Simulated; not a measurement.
# La4S8Ag3Cd, PBE: a self-consistent calculation at fixed positions

Program: an electronic-structure code (development build), plane waves with its own PAW datasets. The cell is a crystal's, with a point defect. It was generated, and needn't be a real material.

## Input

Lengths are in Å, energies in eV and positions fractional. Keys for the starting density, mixing and convergence are left out.

```yaml
crystal:
  lattice:
    - [6.845234, 0.016991, -0.007487]
    - [0.018767, 7.526922, -0.000884]
    - [-1.095652, -0.003528, 7.070293]
  atoms:
    - { symbol: La, position: [0.803575, 0.065174, 0.200721] }
    - { symbol: La, position: [0.196124, 0.54494, 0.314283] }
    - { symbol: La, position: [0.185614, 0.938328, 0.809507] }
    - { symbol: La, position: [0.808598, 0.452557, 0.704836] }
    - { symbol: S, position: [0.416848, 0.621651, 0.723175] }
    - { symbol: S, position: [0.575269, 0.12136, 0.756618] }
    - { symbol: S, position: [0.583262, 0.376589, 0.273616] }
    - { symbol: S, position: [0.413495, 0.88191, 0.238661] }
    - { symbol: Ag, position: [0.410512, 0.152698, 0.433136] }
    - { symbol: Ag, position: [0.606192, 0.664085, 0.062714] }
    - { symbol: Cd, position: [0.598031, 0.846552, 0.563512] }
    - { symbol: Ag, position: [0.412572, 0.356633, 0.917543] }
    - { symbol: S, position: [0.080114, 0.238724, 0.506074] }
    - { symbol: S, position: [0.920987, 0.737371, 0.999667] }
    - { symbol: S, position: [0.920202, 0.785031, 0.495306] }
    - { symbol: S, position: [0.092829, 0.270566, 0.993786] }
kpoints:
  mp_grid: { grid: [3, 3, 3], shift: [0.0, 0.5, 0.0] }
magnetization:
  spin_polarized: false
scf:
  occupations: { method: fermi_dirac }
  lower_state_search: "off"
hamiltonian:
  pseudopotentials: { kind: paw }
  xc: pbe
basis:
  ecutwfc: 420
```

## Result

- Free energy: -63263.6067 eV per cell, -3953.9754 eV per atom (its zero depends on the PAW datasets)
- Energy extrapolated to zero smearing: -63263.5063 eV per cell
- Valence electrons: 169
- k-points at the start of the run: 14
- Spin: not polarised

Electrons near each atom are the smooth valence density's integral over a sphere (radii in Å: La 1.40, S 1.32, Ag 1.40, Cd 1.40). The spheres may overlap, only waves up to 11 Å⁻¹ are summed, and the values aren't ionic charges.

| Atom | Electrons |
|---|---|
| La 1 | 8.14 |
| La 2 | 8.14 |
| La 3 | 8.15 |
| La 4 | 8.15 |
| S 5 | 5.46 |
| S 6 | 5.46 |
| S 7 | 5.40 |
| S 8 | 5.43 |
| Ag 9 | 18.31 |
| Ag 10 | 18.21 |
| Cd 11 | 19.02 |
| Ag 12 | 18.24 |
| S 13 | 5.40 |
| S 14 | 5.45 |
| S 15 | 5.44 |
| S 16 | 5.40 |

Long-wave Fourier components of the smooth valence density, as its integral over the cell times exp(-iG·r), in electrons:

| h k l | d, Å | Re | Im |
|---|---|---|---|
| 0 1 0 | 7.527 | 0.56 | 1.49 |
| 0 0 1 | 7.069 | -2.61 | 2.35 |
| 1 0 0 | 6.763 | -45.7 | 2.37 |
| 1 0 -1 | 5.313 | 1.38 | 1.87 |
| 0 1 -1 | 5.153 | -25.4 | 3.42 |
| 0 1 1 | 5.152 | -25.8 | -1.12 |
| 1 1 0 | 5.043 | -24.5 | 1.26 |
| 1 -1 0 | 5.019 | 23.7 | 1.12 |
| 1 0 1 | 4.549 | 3.10 | -0.25 |
| 1 1 -1 | 4.349 | 20.2 | -3.28 |
| 1 -1 -1 | 4.333 | 19.0 | -4.35 |
| 1 1 1 | 3.899 | 30.4 | -0.77 |
| 1 -1 1 | 3.888 | 31.5 | 0.40 |
| 0 2 0 | 3.763 | -17.0 | 3.46 |

This state isn't known to be the ground state.
